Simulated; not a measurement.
# Se4Cs2Pd3, a composed functional: a self-consistent calculation at fixed positions

Program: an electronic-structure code (development build), plane waves with its own PAW datasets. The cell is a known structure type with other elements put in, then strained and with its atoms displaced. It was generated, and needn't be a real material.

## Input

Lengths are in Å, energies in eV and positions fractional. Keys for the starting density, mixing and convergence are left out.

```yaml
crystal:
  lattice:
    - [3.208999, -0.018582, 5.331922]
    - [3.127954, -7.266355, 0.07319]
    - [3.173592, 0.075281, -5.309488]
  atoms:
    - { symbol: Se, position: [0.552257, 0.202225, 0.218258] }
    - { symbol: Se, position: [0.232674, 0.216865, 0.56984] }
    - { symbol: Se, position: [0.434886, 0.790529, 0.786792] }
    - { symbol: Se, position: [0.778534, 0.779693, 0.432412] }
    - { symbol: Cs, position: [0.165391, 0.672379, 0.176548] }
    - { symbol: Cs, position: [0.835931, 0.319387, 0.841803] }
    - { symbol: Pd, position: [0.498539, 0.989294, 0.510185] }
    - { symbol: Pd, position: [0.018312, 0.998026, 0.5039] }
    - { symbol: Pd, position: [0.496252, 0.00759, 0.988556] }
kpoints:
  mp_grid: { grid: [4, 3, 4], shift: [0.5, 0.0, 0.5] }
magnetization:
  spin_polarized: false
scf:
  occupations: { method: fermi_dirac, width: 0.107 }
  lower_state_search: "off"
hamiltonian:
  pseudopotentials: { kind: paw }
  xc: { exchange: { rpbe: 0.16, slater: 0.84 }, correlation: pbe }
basis:
  ecutwfc: 420
```

## Result

- Free energy: -52898.1004 eV per cell, -5877.5667 eV per atom (its zero depends on the PAW datasets)
- Energy extrapolated to zero smearing: -52898.0966 eV per cell
- Valence electrons: 136
- k-points at the start of the run: 24
- Spin: not polarised

Electrons near each atom are the smooth valence density's integral over a sphere (radii in Å: Se 1.40, Cs 1.40, Pd 1.40). The spheres may overlap, only waves up to 11 Å⁻¹ are summed, and the values aren't ionic charges.

| Atom | Electrons |
|---|---|
| Se 1 | 15.28 |
| Se 2 | 15.30 |
| Se 3 | 15.42 |
| Se 4 | 15.11 |
| Cs 5 | 6.67 |
| Cs 6 | 6.67 |
| Pd 7 | 17.59 |
| Pd 8 | 17.56 |
| Pd 9 | 17.76 |

Long-wave Fourier components of the smooth valence density, as its integral over the cell times exp(-iG·r), in electrons:

| h k l | d, Å | Re | Im |
|---|---|---|---|
| 0 1 0 | 7.293 | 57.3 | 0.62 |
| 1 0 -1 | 5.320 | -33.9 | 3.48 |
| 0 0 1 | 5.151 | -28.7 | 2.19 |
| 1 0 0 | 5.149 | -31.2 | -3.47 |
| 1 1 0 | 5.128 | -32.4 | -1.43 |
| 0 1 1 | 5.070 | -26.6 | 0.15 |
| 1 1 -1 | 4.334 | -25.1 | 1.90 |
| 1 -1 -1 | 4.263 | -25.6 | 2.97 |
| 0 1 -1 | 3.674 | -11.5 | -3.86 |
| 1 -1 0 | 3.651 | -11.9 | -2.99 |
| 0 2 0 | 3.647 | -8.47 | -0.84 |
| 1 2 0 | 3.629 | -9.85 | -0.33 |
| 0 2 1 | 3.587 | -13.7 | -1.33 |
| 1 1 1 | 3.191 | 39.3 | 1.24 |

This state isn't known to be the ground state.
